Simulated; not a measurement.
# Si2LuPt3I2, a composed functional: a self-consistent calculation at fixed positions

Program: an electronic-structure code (development build), plane waves with its own PAW datasets. The cell is a stack of two films. It was generated, and needn't be a real material.

## Input

Lengths are in Å, energies in eV and positions fractional. Keys for the starting density, mixing and convergence are left out.

```yaml
crystal:
  lattice:
    - [4.043174, -0.055584, -0.010208]
    - [0.9008, 7.353824, -0.004646]
    - [-0.017134, -0.001936, 6.75351]
  atoms:
    - { symbol: Si, position: [0.172267, 0.46941, 0.243985] }
    - { symbol: Si, position: [0.487036, 0.851381, 0.152618] }
    - { symbol: Lu, position: [0.825192, 0.15466, 0.191434] }
    - { symbol: Pt, position: [0.021374, 0.749005, 0.2996] }
    - { symbol: Pt, position: [0.624169, 0.550948, 0.090432] }
    - { symbol: Pt, position: [0.22626, 0.174404, 0.556969] }
    - { symbol: I, position: [0.744607, 0.013565, 0.795308] }
    - { symbol: I, position: [0.241997, 0.498906, 0.791574] }
kpoints:
  mp_grid: { grid: [5, 3, 3], shift: [0.0, 0.0, 0.0] }
magnetization:
  spin_polarized: false
scf:
  occupations: { method: fermi_dirac }
  lower_state_search: "off"
hamiltonian:
  pseudopotentials: { kind: paw }
  xc: { exchange: r2scan, correlation: pbesol }
basis:
  ecutwfc: 500
```

## Result

- Free energy: -68764.9241 eV per cell, -8595.6155 eV per atom (its zero depends on the PAW datasets)
- Energy extrapolated to zero smearing: -68764.8620 eV per cell
- Valence electrons: 121
- k-points at the start of the run: 23
- Spin: not polarised

Electrons near each atom are the smooth valence density's integral over a sphere (radii in Å: Si 1.40, Lu 1.40, Pt 1.40, I 1.40). The spheres may overlap, only waves up to 11 Å⁻¹ are summed, and the values aren't ionic charges.

| Atom | Electrons |
|---|---|
| Si 1 | 4.07 |
| Si 2 | 3.77 |
| Lu 3 | 22.80 |
| Pt 4 | 17.34 |
| Pt 5 | 17.41 |
| Pt 6 | 16.82 |
| I 7 | 15.14 |
| I 8 | 15.12 |

Long-wave Fourier components of the smooth valence density, as its integral over the cell times exp(-iG·r), in electrons:

| h k l | d, Å | Re | Im |
|---|---|---|---|
| 0 1 0 | 7.365 | 3.53 | -11.5 |
| 0 0 1 | 6.753 | 11.5 | -16.2 |
| 0 1 -1 | 4.979 | -20.1 | 6.38 |
| 0 1 1 | 4.976 | -5.55 | 6.28 |
| 1 0 0 | 4.020 | 13.9 | 10.1 |
| 1 1 0 | 3.700 | 14.0 | 19.6 |
| 0 2 0 | 3.683 | 7.51 | -35.4 |
| 1 0 -1 | 3.462 | -31.7 | 38.6 |
| 1 0 1 | 3.447 | 10.8 | 11.8 |
| 1 -1 0 | 3.379 | 8.54 | 19.5 |
| 0 0 2 | 3.377 | -30.2 | -14.0 |
| 1 1 -1 | 3.252 | 29.6 | 23.2 |
| 1 1 1 | 3.239 | 8.09 | -22.4 |
| 0 2 -1 | 3.234 | 34.0 | -31.8 |

This state isn't known to be the ground state.
